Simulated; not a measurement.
# LiCd, a composed functional: a self-consistent calculation at fixed positions

Program: an electronic-structure code (development build), plane waves with its own PAW datasets. The cell is a known structure type with other elements put in, at an estimated volume. It was generated, and needn't be a real material.

## Input

Lengths are in Å, energies in eV and positions fractional. Keys for the starting density, mixing and convergence are left out.

```yaml
crystal:
  lattice:
    - [3.346935, 0.0, 0.0]
    - [0.0, 3.346935, 0.0]
    - [0.0, 0.0, 3.346935]
  atoms:
    - { symbol: Li, position: [0.0, 0.0, 0.0] }
    - { symbol: Cd, position: [0.5, 0.5, 0.5] }
kpoints:
  mp_grid: { grid: [5, 5, 5], shift: [0.0, 0.0, 0.0] }
magnetization:
  spin_polarized: false
scf:
  occupations: { method: fermi_dirac }
  lower_state_search: "off"
hamiltonian:
  pseudopotentials: { kind: paw }
  xc:
    exchange: { pbe: { weight: 1.0, kappa: 0.613, mu: 0.1039 } }
    correlation: lda
basis:
  ecutwfc: 420
```

## Result

- Free energy: -8416.4222 eV per cell, -4208.2111 eV per atom (its zero depends on the PAW datasets)
- Energy extrapolated to zero smearing: -8416.4110 eV per cell
- Valence electrons: 23
- k-points at the start of the run: 10
- Spin: not polarised

Electrons near each atom are the smooth valence density's integral over a sphere (radii in Å: Li 1.40, Cd 1.40). The spheres may overlap, only waves up to 11 Å⁻¹ are summed, and the values aren't ionic charges.

| Atom | Electrons |
|---|---|
| Li 1 | 2.69 |
| Cd 2 | 18.75 |

Long-wave Fourier components of the smooth valence density, as the integral over the cell of the density times exp(-iG·r), in electrons:

| h k l | d, Å | Re | Im |
|---|---|---|---|
| 0 0 1 | 3.347 | -12.5 | 0.00 |
| 0 1 0 | 3.347 | -12.5 | 0.00 |
| 1 0 0 | 3.347 | -12.5 | 0.00 |
| 0 1 1 | 2.367 | 12.7 | 0.00 |
| 0 1 -1 | 2.367 | 12.7 | 0.00 |
| 1 0 1 | 2.367 | 12.7 | 0.00 |
| 1 0 -1 | 2.367 | 12.7 | 0.00 |
| 1 1 0 | 2.367 | 12.7 | 0.00 |
| 1 -1 0 | 2.367 | 12.7 | 0.00 |
| 1 1 1 | 1.932 | -7.36 | 0.00 |
| 1 1 -1 | 1.932 | -7.36 | 0.00 |
| 1 -1 1 | 1.932 | -7.36 | 0.00 |
| 1 -1 -1 | 1.932 | -7.36 | 0.00 |
| 0 0 2 | 1.673 | 8.50 | 0.00 |

This state isn't known to be the ground state.
